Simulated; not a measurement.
# NiPt, PBEsol: a self-consistent calculation at fixed positions

Program: an electronic-structure code (development build), plane waves with its own PAW datasets. The cell is a known structure type with other elements put in, then strained and with its atoms displaced. It was generated, and needn't be a real material.

## Input

Lengths are in Å, energies in eV and positions fractional. Keys for the starting density, mixing and convergence are left out.

```yaml
crystal:
  lattice:
    - [-0.025176, 2.315992, 2.309228]
    - [2.263294, 0.008907, 2.275145]
    - [2.294042, 2.312657, -0.021842]
  atoms:
    - { symbol: Ni, position: [0.513241, 0.51817, 0.474351] }
    - { symbol: Pt, position: [0.965519, 0.00994, 0.01385] }
kpoints:
  mp_grid: { grid: [7, 7, 7], shift: [0.0, 0.5, 0.5] }
magnetization:
  spin_polarized: false
scf:
  occupations: { method: fermi_dirac }
  lower_state_search: "off"
hamiltonian:
  pseudopotentials: { kind: paw }
  xc: pbesol
basis:
  ecutwfc: 420
```

## Result

- Free energy: -18186.9431 eV per cell, -9093.4716 eV per atom (its zero depends on the PAW datasets)
- Energy extrapolated to zero smearing: -18186.9006 eV per cell
- Valence electrons: 36
- k-points at the start of the run: 172
- Spin: not polarised

Electrons near each atom are the smooth valence density's integral over a sphere (radii in Å: Ni 1.38, Pt 1.40). The spheres may overlap, only waves up to 11 Å⁻¹ are summed, and the values aren't ionic charges.

| Atom | Electrons |
|---|---|
| Ni 1 | 18.86 |
| Pt 2 | 17.51 |

Long-wave Fourier components of the smooth valence density, as its integral over the cell times exp(-iG·r), in electrons:

| h k l | d, Å | Re | Im |
|---|---|---|---|
| 1 0 0 | 2.681 | -3.34 | 3.16 |
| 0 0 1 | 2.676 | -3.03 | -2.91 |
| 1 1 1 | 2.642 | -3.22 | 1.10 |
| 0 1 0 | 2.629 | -3.16 | 0.86 |
| 1 0 1 | 2.310 | 19.5 | 1.94 |
| 1 1 0 | 2.303 | 19.3 | -1.06 |
| 0 1 1 | 2.291 | 19.4 | -0.63 |
| 1 0 -1 | 1.644 | 12.5 | -0.82 |
| 2 1 1 | 1.635 | 12.6 | 0.15 |
| 1 1 2 | 1.629 | 12.7 | 0.99 |
| 0 1 -1 | 1.626 | 12.4 | -2.23 |
| 1 -1 0 | 1.625 | 12.5 | 1.41 |
| 1 2 1 | 1.605 | 12.4 | -1.25 |
| 2 1 0 | 1.399 | -4.33 | 2.95 |

This state isn't known to be the ground state.
